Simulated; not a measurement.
# ThCo, r2SCAN +U: a self-consistent calculation at fixed positions

Program: an electronic-structure code (development build), plane waves with its own PAW datasets. The cell is a crystal's, with a point defect. It was generated, and needn't be a real material.

## Input

Lengths are in Å, energies in eV and positions fractional. Keys for the starting density, mixing and convergence are left out.

```yaml
crystal:
  lattice:
    - [3.472335, -0.029507, 0.014016]
    - [-0.029507, 3.513925, -0.009167]
    - [0.014016, -0.009167, 3.522042]
  atoms:
    - { symbol: Th, position: [0.987995, 0.009436, 0.961823] }
    - { symbol: Co, position: [0.530121, 0.532538, 0.478599] }
kpoints:
  mp_grid: { grid: [5, 5, 5], shift: [0.5, 0.0, 0.0] }
magnetization:
  spin_polarized: false
scf:
  occupations: { method: fermi_dirac, width: 0.017 }
  lower_state_search: "off"
hamiltonian:
  pseudopotentials: { kind: paw }
  xc: r2scan
  hubbard:
    projectors: all-electron-ortho-atomic
    sites: [{ species: Co, l: d, u_eff: 3.16 }]
basis:
  ecutwfc: 500
```

## Result

- Free energy: -18373.3372 eV per cell, -9186.6686 eV per atom (its zero depends on the PAW datasets)
- Energy extrapolated to zero smearing: -18373.3360 eV per cell
- Valence electrons: 29
- k-points at the start of the run: 63
- Spin: not polarised

Electrons near each atom are the smooth valence density's integral over a sphere (radii in Å: Th 1.40, Co 1.39). The spheres may overlap, only waves up to 11 Å⁻¹ are summed, and the values aren't ionic charges.

| Atom | Electrons |
|---|---|
| Th 1 | 8.59 |
| Co 2 | 16.67 |

Eigenvalues of the Hubbard occupation matrices (for one spin):

- Co 2 3d: 0.62 0.75 0.87 0.88 0.89

Long-wave Fourier components of the smooth valence density, as its integral over the cell times exp(-iG·r), in electrons:

| h k l | d, Å | Re | Im |
|---|---|---|---|
| 0 0 1 | 3.522 | -8.67 | -0.62 |
| 0 1 0 | 3.514 | -8.38 | 2.51 |
| 1 0 0 | 3.472 | -8.43 | 2.98 |
| 0 1 -1 | 2.494 | 13.0 | -4.49 |
| 1 -1 0 | 2.491 | 13.7 | 0.49 |
| 1 0 1 | 2.482 | 13.5 | 0.09 |
| 0 1 1 | 2.481 | 13.6 | -0.39 |
| 1 0 -1 | 2.463 | 12.9 | -3.96 |
| 1 1 0 | 2.449 | 12.6 | -4.28 |
| 1 -1 1 | 2.042 | -8.47 | -1.00 |
| 1 -1 -1 | 2.025 | -8.41 | 1.02 |
| 1 1 1 | 2.013 | -8.16 | 2.74 |
| 1 1 -1 | 2.009 | -7.17 | 4.57 |
| 0 0 2 | 1.761 | 8.55 | 2.44 |

This state isn't known to be the ground state.
